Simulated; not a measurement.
# Ni2S2Hf2, revPBE: a self-consistent calculation at fixed positions

Program: an electronic-structure code (development build), plane waves with its own PAW datasets. The cell is a known structure type with other elements put in, then strained and with its atoms displaced. It was generated, and needn't be a real material.

## Input

Lengths are in Å, energies in eV and positions fractional. Keys for the starting density, mixing and convergence are left out.

```yaml
crystal:
  lattice:
    - [3.458559, 0.004195, 0.007419]
    - [0.004195, 3.436522, 0.021894]
    - [0.016862, 0.049758, 7.802702]
  atoms:
    - { symbol: Ni, position: [0.015453, 0.973275, 0.995961] }
    - { symbol: Ni, position: [0.497721, 0.507553, 0.012329] }
    - { symbol: S, position: [0.012906, 0.526398, 0.628699] }
    - { symbol: S, position: [0.526603, 0.985105, 0.384814] }
    - { symbol: Hf, position: [0.935014, 0.514344, 0.260384] }
    - { symbol: Hf, position: [0.555817, 0.983566, 0.781252] }
kpoints:
  mp_grid: { grid: [5, 5, 3], shift: [0.5, 0.5, 0.0] }
magnetization:
  spin_polarized: false
scf:
  occupations: { method: fermi_dirac, width: 0.0209 }
  lower_state_search: "off"
hamiltonian:
  pseudopotentials: { kind: paw }
  xc: revpbe
basis:
  ecutwfc: 420
```

## Result

- Free energy: -44959.7891 eV per cell, -7493.2982 eV per atom (its zero depends on the PAW datasets)
- Energy extrapolated to zero smearing: -44959.7886 eV per cell
- Valence electrons: 100
- k-points at the start of the run: 38
- Spin: not polarised

Electrons near each atom are the smooth valence density's integral over a sphere (radii in Å: Ni 1.38, S 1.32, Hf 1.40). The spheres may overlap, only waves up to 11 Å⁻¹ are summed, and the values aren't ionic charges.

| Atom | Electrons |
|---|---|
| Ni 1 | 18.16 |
| Ni 2 | 18.12 |
| S 3 | 5.45 |
| S 4 | 5.56 |
| Hf 5 | 24.20 |
| Hf 6 | 24.27 |

Long-wave Fourier components of the smooth valence density, as its integral over the cell times exp(-iG·r), in electrons:

| h k l | d, Å | Re | Im |
|---|---|---|---|
| 0 0 1 | 7.802 | 29.8 | -0.97 |
| 0 0 2 | 3.901 | -7.99 | 8.70 |
| 1 0 0 | 3.458 | -0.45 | 12.8 |
| 0 1 0 | 3.436 | -0.16 | 7.63 |
| 1 0 1 | 3.167 | -2.65 | -28.6 |
| 0 1 1 | 3.160 | 3.96 | 35.6 |
| 1 0 -1 | 3.157 | -5.85 | 26.5 |
| 0 1 -1 | 3.130 | 4.69 | -29.9 |
| 0 0 3 | 2.601 | 21.9 | 0.10 |
| 0 1 2 | 2.595 | 0.70 | 10.3 |
| 1 0 2 | 2.594 | -4.28 | -17.6 |
| 1 0 -2 | 2.582 | 2.42 | -7.38 |
| 0 1 -2 | 2.562 | 2.04 | -10.5 |
| 1 1 0 | 2.441 | -7.77 | -0.02 |

This state isn't known to be the ground state.
